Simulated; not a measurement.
# CoNi2Hf, PBE: a self-consistent calculation at fixed positions

Program: an electronic-structure code (development build), plane waves with its own PAW datasets. The cell is a known structure type with other elements put in, then strained and with its atoms displaced. It was generated, and needn't be a real material.

## Input

Lengths are in Å, energies in eV and positions fractional. Keys for the starting density, mixing and convergence are left out.

```yaml
crystal:
  lattice:
    - [0.037653, 2.938288, 2.881477]
    - [2.902108, 0.016979, 2.902152]
    - [2.902535, 2.95939, 0.016552]
  atoms:
    - { symbol: Co, position: [0.987298, 0.00332, 0.98684] }
    - { symbol: Ni, position: [0.2889, 0.205559, 0.245533] }
    - { symbol: Ni, position: [0.796823, 0.748659, 0.740585] }
    - { symbol: Hf, position: [0.494568, 0.531257, 0.487162] }
kpoints:
  mp_grid: { grid: [5, 5, 5], shift: [0.5, 0.5, 0.5] }
magnetization:
  spin_polarized: false
scf:
  occupations: { method: fermi_dirac }
  lower_state_search: "off"
hamiltonian:
  pseudopotentials: { kind: paw }
  xc: pbe
basis:
  ecutwfc: 420
```

## Result

- Free energy: -32527.0206 eV per cell, -8131.7551 eV per atom (its zero depends on the PAW datasets)
- Energy extrapolated to zero smearing: -32526.9538 eV per cell
- Valence electrons: 79
- k-points at the start of the run: 63
- Spin: not polarised

Electrons near each atom are the smooth valence density's integral over a sphere (radii in Å: Co 1.39, Ni 1.38, Hf 1.40). The spheres may overlap, only waves up to 11 Å⁻¹ are summed, and the values aren't ionic charges.

| Atom | Electrons |
|---|---|
| Co 1 | 16.98 |
| Ni 2 | 18.21 |
| Ni 3 | 18.17 |
| Hf 4 | 24.52 |

Long-wave Fourier components of the smooth valence density, as its integral over the cell times exp(-iG·r), in electrons:

| h k l | d, Å | Re | Im |
|---|---|---|---|
| 1 1 1 | 3.378 | -9.60 | 3.77 |
| 0 1 0 | 3.353 | -1.12 | 3.94 |
| 0 0 1 | 3.352 | -5.76 | -0.42 |
| 1 0 0 | 3.320 | -4.62 | 0.23 |
| 1 0 1 | 2.940 | 3.10 | 10.1 |
| 1 1 0 | 2.883 | 2.90 | 1.30 |
| 0 1 1 | 2.883 | 3.11 | -6.18 |
| 1 1 2 | 2.072 | 43.6 | 1.36 |
| 0 1 -1 | 2.060 | 42.8 | -2.30 |
| 2 1 1 | 2.057 | 41.9 | -5.71 |
| 1 2 1 | 2.052 | 42.2 | -0.97 |
| 1 -1 0 | 2.045 | 41.1 | -4.71 |
| 1 0 -1 | 2.026 | 42.0 | -7.10 |
| 2 1 2 | 1.774 | 0.48 | 1.34 |

This state isn't known to be the ground state.
